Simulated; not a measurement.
# ReF6Rb2, r2SCAN: a self-consistent calculation at fixed positions

Program: an electronic-structure code (development build), plane waves with its own PAW datasets. The cell is disordered. It was generated, and needn't be a real material.

## Input

Lengths are in Å, energies in eV and positions fractional. Keys for the starting density, mixing and convergence are left out.

```yaml
crystal:
  lattice:
    - [5.291065, -0.897695, -0.194582]
    - [0.329688, 5.334845, -1.092197]
    - [-0.70788, 0.586977, 5.742672]
  atoms:
    - { symbol: Re, position: [0.687387, 0.558238, 0.690147] }
    - { symbol: F, position: [0.36593, 0.159947, 0.289505] }
    - { symbol: F, position: [0.65926, 0.162549, 0.472742] }
    - { symbol: F, position: [0.939649, 0.172229, 0.360152] }
    - { symbol: F, position: [0.533464, 0.017677, 0.718101] }
    - { symbol: F, position: [0.408522, 0.743922, 0.907296] }
    - { symbol: F, position: [0.723963, 0.856397, 0.427122] }
    - { symbol: Rb, position: [0.065202, 0.111943, 0.837974] }
    - { symbol: Rb, position: [0.163827, 0.671184, 0.313128] }
kpoints:
  mp_grid: { grid: [4, 4, 3], shift: [0.0, 0.0, 0.5] }
magnetization:
  spin_polarized: false
scf:
  occupations: { method: fermi_dirac, width: 0.1397 }
  lower_state_search: "off"
hamiltonian:
  pseudopotentials: { kind: paw }
  xc: r2scan
basis:
  ecutwfc: 500
```

## Result

- Free energy: -22281.2498 eV per cell, -2475.6944 eV per atom (its zero depends on the PAW datasets)
- Energy extrapolated to zero smearing: -22280.9668 eV per cell
- Valence electrons: 75
- k-points at the start of the run: 26
- Spin: not polarised

Electrons near each atom are the smooth valence density's integral over a sphere (radii in Å: Re 1.40, F 0.96, Rb 1.40). The spheres may overlap, only waves up to 11 Å⁻¹ are summed, and the values aren't ionic charges.

| Atom | Electrons |
|---|---|
| Re 1 | 12.85 |
| F 2 | 6.60 |
| F 3 | 6.57 |
| F 4 | 6.59 |
| F 5 | 6.63 |
| F 6 | 6.60 |
| F 7 | 6.65 |
| Rb 8 | 7.49 |
| Rb 9 | 7.46 |

Long-wave Fourier components of the smooth valence density, as the integral over the cell of the density times exp(-iG·r), in electrons:

| h k l | d, Å | Re | Im |
|---|---|---|---|
| 0 0 1 | 5.683 | -17.4 | 5.38 |
| 0 1 0 | 5.387 | 11.1 | 0.05 |
| 1 0 0 | 5.253 | -9.72 | 9.57 |
| 1 0 -1 | 4.271 | 11.8 | -6.60 |
| 0 1 -1 | 4.180 | 2.82 | 10.2 |
| 1 -1 0 | 4.003 | -1.88 | 4.41 |
| 0 1 1 | 3.686 | -10.3 | 1.13 |
| 1 1 0 | 3.558 | -1.25 | -7.44 |
| 1 0 1 | 3.545 | -7.81 | -25.2 |
| 1 -1 -1 | 3.349 | -0.73 | -2.58 |
| 1 1 -1 | 3.345 | -12.0 | -10.2 |
| 1 -1 1 | 3.202 | 3.67 | 4.56 |
| 0 0 2 | 2.842 | -10.6 | 17.4 |
| 1 1 1 | 2.768 | 17.5 | -8.67 |

This state isn't known to be the ground state.
